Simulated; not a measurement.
# Mg4Mn4Ge4, r2SCAN +U: a self-consistent calculation at fixed positions

Program: an electronic-structure code (development build), plane waves with its own PAW datasets. The cell is a known structure type with other elements put in, then strained and with its atoms displaced. It was generated, and needn't be a real material.

## Input

Lengths are in Å, energies in eV and positions fractional. Keys for the starting density, mixing and convergence are left out.

```yaml
crystal:
  lattice:
    - [6.474158, -0.000953, 0.014195]
    - [-0.000599, 4.069491, 0.002099]
    - [0.015222, 0.003579, 6.969041]
  atoms:
    - { symbol: Mg, position: [0.010035, 0.248458, 0.682136] }
    - { symbol: Mg, position: [0.473294, 0.743043, 0.185042] }
    - { symbol: Mg, position: [0.509705, 0.242689, 0.795967] }
    - { symbol: Mg, position: [0.989169, 0.733024, 0.331401] }
    - { symbol: Mn, position: [0.346656, 0.254698, 0.458366] }
    - { symbol: Mn, position: [0.148851, 0.788184, 0.94102] }
    - { symbol: Mn, position: [0.831975, 0.254003, 0.053111] }
    - { symbol: Mn, position: [0.651006, 0.731461, 0.55156] }
    - { symbol: Ge, position: [0.205945, 0.268394, 0.118288] }
    - { symbol: Ge, position: [0.284957, 0.742815, 0.653206] }
    - { symbol: Ge, position: [0.715145, 0.20387, 0.390174] }
    - { symbol: Ge, position: [0.773738, 0.785705, 0.893882] }
kpoints:
  mp_grid: { grid: [3, 5, 3], shift: [0.0, 0.5, 0.5] }
magnetization:
  spin_polarized: false
scf:
  occupations: { method: fermi_dirac, width: 0.0412 }
  lower_state_search: "off"
hamiltonian:
  pseudopotentials: { kind: paw }
  xc: r2scan
  hubbard:
    projectors: all-electron-ortho-atomic
    sites: [{ species: Mn, l: d, u_eff: 5.6 }]
basis:
  ecutwfc: 500
```

## Result

- Free energy: -40511.2102 eV per cell, -3375.9342 eV per atom (its zero depends on the PAW datasets)
- Energy extrapolated to zero smearing: -40511.1988 eV per cell
- Valence electrons: 156
- k-points at the start of the run: 23
- Spin: not polarised

Electrons near each atom are the smooth valence density's integral over a sphere (radii in Å: Mg 1.40, Mn 1.40, Ge 1.40). The spheres may overlap, only waves up to 11 Å⁻¹ are summed, and the values aren't ionic charges.

| Atom | Electrons |
|---|---|
| Mg 1 | 9.11 |
| Mg 2 | 9.06 |
| Mg 3 | 9.20 |
| Mg 4 | 9.04 |
| Mn 5 | 14.67 |
| Mn 6 | 14.85 |
| Mn 7 | 14.74 |
| Mn 8 | 14.77 |
| Ge 9 | 13.35 |
| Ge 10 | 13.54 |
| Ge 11 | 13.47 |
| Ge 12 | 13.44 |

Eigenvalues of the Hubbard occupation matrices (for one spin):

- Mn 5 3d: 0.09 0.12 0.90 0.92 0.93
- Mn 6 3d: 0.11 0.14 0.88 0.91 0.92
- Mn 7 3d: 0.10 0.13 0.89 0.90 0.93
- Mn 8 3d: 0.09 0.15 0.90 0.90 0.94

Long-wave Fourier components of the smooth valence density, as its integral over the cell times exp(-iG·r), in electrons:

| h k l | d, Å | Re | Im |
|---|---|---|---|
| 0 0 1 | 6.969 | -0.24 | 3.68 |
| 1 0 0 | 6.474 | -1.00 | 0.24 |
| 1 0 1 | 4.754 | 23.6 | -2.28 |
| 1 0 -1 | 4.733 | 18.6 | 0.75 |
| 0 1 0 | 4.069 | 3.99 | -0.23 |
| 0 1 1 | 3.516 | -12.1 | 4.38 |
| 0 1 -1 | 3.513 | 18.2 | 0.16 |
| 0 0 2 | 3.485 | 17.6 | -0.94 |
| 1 -1 0 | 3.446 | 0.20 | 4.26 |
| 1 1 0 | 3.445 | 1.98 | 3.17 |
| 2 0 0 | 3.237 | -24.1 | -1.91 |
| 1 1 1 | 3.092 | 9.45 | 0.25 |
| 1 -1 1 | 3.091 | -3.37 | 1.04 |
| 1 -1 -1 | 3.087 | -8.34 | 0.04 |

A later search on this cell and these settings reached a state 15 meV per atom lower, so the state above isn't the ground state.
